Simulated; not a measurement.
# SrLi2, PBE0: a self-consistent calculation at fixed positions

Program: an electronic-structure code (development build), plane waves with its own PAW datasets. The cell is a known structure type with other elements put in, then strained and with its atoms displaced. It was generated, and needn't be a real material.

## Input

Lengths are in Å, energies in eV and positions fractional. Keys for the starting density, mixing and convergence are left out.

```yaml
crystal:
  lattice:
    - [0.04923, 3.098177, 3.100714]
    - [3.324042, 0.045728, 3.104216]
    - [3.21658, 2.994218, 0.153189]
  atoms:
    - { symbol: Sr, position: [0.996418, 0.963898, 0.998944] }
    - { symbol: Li, position: [0.19644, 0.283787, 0.246935] }
    - { symbol: Li, position: [0.829706, 0.716137, 0.708363] }
kpoints:
  mp_grid: { grid: [3, 3, 3], shift: [0, 0, 0] }
magnetization:
  spin_polarized: false
scf:
  occupations: { method: fermi_dirac, width: 0.1363 }
hamiltonian:
  pseudopotentials: { kind: paw }
  xc: pbe0
basis:
  ecutwfc: 420
```

## Result

The hybrid ran on the mesh above. Its free energy and density were then corrected to a 5×5×5 mesh, by adding the change that a PBE run showed between the two meshes.

- Free energy: -3952.1595 eV per cell, -1317.3865 eV per atom (its zero depends on the PAW datasets)
- Valence electrons: 16
- k-points at the start of the run: 14
- Spin: not polarised

Electrons near each atom are the smooth valence density's integral over a sphere (radii in Å: Sr 1.40, Li 1.40). The spheres may overlap, only waves up to 11 Å⁻¹ are summed, and the values aren't ionic charges.

| Atom | Electrons |
|---|---|
| Sr 1 | 8.24 |
| Li 2 | 2.91 |
| Li 3 | 2.90 |

Long-wave Fourier components of the smooth valence density, as its integral over the cell times exp(-iG·r), in electrons:

| h k l | d, Å | Re | Im |
|---|---|---|---|
| 1 1 1 | 3.668 | 5.01 | 1.39 |
| 1 0 0 | 3.595 | 7.14 | -0.01 |
| 0 1 0 | 3.587 | 4.38 | 1.21 |
| 0 0 1 | 3.430 | 4.64 | -0.05 |
| 0 1 1 | 3.242 | 1.33 | 0.62 |
| 1 1 0 | 3.020 | 1.06 | 1.37 |
| 1 0 1 | 3.020 | 1.23 | -0.06 |
| 1 2 1 | 2.268 | 5.68 | 1.61 |
| 1 -1 0 | 2.233 | 5.43 | -0.83 |
| 2 1 1 | 2.191 | 5.47 | 0.75 |
| 1 1 2 | 2.188 | 5.71 | 1.34 |
| 1 0 -1 | 2.156 | 5.36 | -0.52 |
| 0 1 -1 | 2.084 | 5.50 | 0.18 |
| 0 2 1 | 1.958 | 3.44 | 1.19 |

This state isn't known to be the ground state.
